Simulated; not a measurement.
# Hg2La2F2Se6, PBE with spin-orbit coupling: a self-consistent calculation at fixed positions

Program: an electronic-structure code (development build), plane waves with its own PAW datasets. The cell is a known structure type with other elements put in, then strained and with its atoms displaced. It was generated, and needn't be a real material.

## Input

Lengths are in Å, energies in eV and positions fractional. Keys for the starting density, mixing and convergence are left out.

```yaml
crystal:
  lattice:
    - [4.146402, 0.00918, 0.037993]
    - [2.056795, -7.389527, 0.046885]
    - [-0.098477, 0.040447, -10.846938]
  atoms:
    - { symbol: Hg, position: [0.440633, 0.089127, 0.751466] }
    - { symbol: Hg, position: [0.546222, 0.903408, 0.254405] }
    - { symbol: La, position: [0.012491, 0.996671, 0.995229] }
    - { symbol: La, position: [0.96426, 0.018089, 0.501358] }
    - { symbol: F, position: [0.734279, 0.519278, 0.747048] }
    - { symbol: F, position: [0.209986, 0.486355, 0.239247] }
    - { symbol: Se, position: [0.331345, 0.262632, 0.953907] }
    - { symbol: Se, position: [0.625071, 0.745451, 0.438607] }
    - { symbol: Se, position: [0.631925, 0.752762, 0.056489] }
    - { symbol: Se, position: [0.368289, 0.249109, 0.561625] }
    - { symbol: Se, position: [0.048385, 0.878917, 0.736301] }
    - { symbol: Se, position: [0.937307, 0.125327, 0.237535] }
kpoints:
  mp_grid: { grid: [5, 3, 2], shift: [0.0, 0.0, 0.0] }
magnetization:
  noncollinear: true
  spin_orbit: true
scf:
  occupations: { method: cold, width: 0.0195 }
hamiltonian:
  pseudopotentials: { kind: paw_fr }
  xc: pbe
basis:
  ecutwfc: 420
```

## Result

- Free energy: -74652.1411 eV per cell, -6221.0118 eV per atom (its zero depends on the PAW datasets)
- Energy extrapolated to zero smearing: -74652.1411 eV per cell
- Valence electrons: 172
- k-points at the start of the run: 16
- Spin: spinor wavefunctions, with every site's spin moment under 0.01 μB

Electrons near each atom are the smooth valence density's integral over a sphere (radii in Å: Hg 1.40, La 1.40, F 0.96, Se 1.40). The spheres may overlap, only waves up to 11 Å⁻¹ are summed, and the values aren't ionic charges.

| Atom | Electrons |
|---|---|
| Hg 1 | 18.86 |
| Hg 2 | 18.90 |
| La 3 | 8.36 |
| La 4 | 8.37 |
| F 5 | 6.49 |
| F 6 | 6.49 |
| Se 7 | 14.93 |
| Se 8 | 15.04 |
| Se 9 | 15.06 |
| Se 10 | 15.15 |
| Se 11 | 15.08 |
| Se 12 | 15.01 |

Long-wave Fourier components of the smooth valence density, as its integral over the cell times exp(-iG·r), in electrons:

| h k l | d, Å | Re | Im |
|---|---|---|---|
| 0 0 1 | 10.845 | 0.54 | -0.53 |
| 0 1 0 | 7.394 | 54.5 | -0.13 |
| 0 1 -1 | 6.131 | -19.0 | -2.03 |
| 0 1 1 | 6.088 | 16.6 | -0.39 |
| 0 0 2 | 5.423 | -17.2 | -5.67 |
| 0 1 -2 | 4.389 | -16.8 | -0.36 |
| 0 1 2 | 4.357 | -22.6 | -3.95 |
| 1 0 0 | 3.997 | -24.3 | -1.19 |
| 1 1 0 | 3.987 | -34.4 | -3.18 |
| 1 0 -1 | 3.769 | -16.2 | -3.24 |
| 1 1 -1 | 3.766 | 14.6 | -2.97 |
| 1 0 1 | 3.731 | 21.2 | -2.91 |
| 1 1 1 | 3.719 | -18.6 | -0.34 |
| 0 2 0 | 3.697 | -13.8 | 0.59 |

A later search on this cell and these settings reached a state 2.2 meV per atom lower, so the state above isn't the ground state.
